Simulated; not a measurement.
# Ce2Si2Os2, PBE: a self-consistent calculation at fixed positions

Program: an electronic-structure code (development build), plane waves with its own PAW datasets. The cell is strained, with displaced atoms. It was generated, and needn't be a real material.

## Input

Lengths are in Å, energies in eV and positions fractional. Keys for the starting density, mixing and convergence are left out.

```yaml
crystal:
  lattice:
    - [4.08386, -0.085774, 0.045698]
    - [-0.085774, 3.996209, 0.043953]
    - [0.076288, 0.073375, 6.840575]
  atoms:
    - { symbol: Ce, position: [0.255358, 0.234275, 0.686016] }
    - { symbol: Ce, position: [0.789142, 0.735253, 0.302491] }
    - { symbol: Si, position: [0.240284, 0.247929, 0.187215] }
    - { symbol: Si, position: [0.748395, 0.77399, 0.789431] }
    - { symbol: Os, position: [0.728925, 0.2501, 0.997501] }
    - { symbol: Os, position: [0.224903, 0.776149, 0.989056] }
kpoints:
  mp_grid: { grid: [5, 5, 3], shift: [0.0, 0.0, 0.0] }
magnetization:
  spin_polarized: false
scf:
  occupations: { method: fermi_dirac }
  lower_state_search: "off"
hamiltonian:
  pseudopotentials: { kind: paw }
  xc: pbe
basis:
  ecutwfc: 420
```

## Result

- Free energy: -37194.5930 eV per cell, -6199.0988 eV per atom (its zero depends on the PAW datasets)
- Energy extrapolated to zero smearing: -37194.4529 eV per cell
- Valence electrons: 64
- k-points at the start of the run: 38
- Spin: not polarised

Electrons near each atom are the smooth valence density's integral over a sphere (radii in Å: Ce 1.40, Si 1.40, Os 1.40). The spheres may overlap, only waves up to 11 Å⁻¹ are summed, and the values aren't ionic charges.

| Atom | Electrons |
|---|---|
| Ce 1 | 9.59 |
| Ce 2 | 9.58 |
| Si 3 | 4.14 |
| Si 4 | 4.02 |
| Os 5 | 15.33 |
| Os 6 | 15.37 |

Long-wave Fourier components of the smooth valence density, as its integral over the cell times exp(-iG·r), in electrons:

| h k l | d, Å | Re | Im |
|---|---|---|---|
| 0 0 1 | 6.838 | 23.6 | 1.10 |
| 1 0 0 | 4.080 | 1.89 | -0.16 |
| 0 1 0 | 3.993 | 2.30 | -0.18 |
| 1 0 1 | 3.540 | 8.21 | -1.29 |
| 0 1 1 | 3.482 | 8.90 | 1.37 |
| 1 0 -1 | 3.469 | -8.20 | 1.83 |
| 0 0 2 | 3.419 | 9.40 | 0.73 |
| 0 1 -1 | 3.415 | -5.32 | -1.37 |
| 1 -1 0 | 2.917 | -6.75 | -5.81 |
| 1 1 0 | 2.795 | 7.14 | 1.48 |
| 1 -1 1 | 2.683 | -18.3 | -3.63 |
| 1 -1 -1 | 2.683 | -17.1 | -2.52 |
| 1 0 2 | 2.651 | -5.07 | 0.44 |
| 0 1 2 | 2.626 | -4.98 | -0.83 |

This state isn't known to be the ground state.
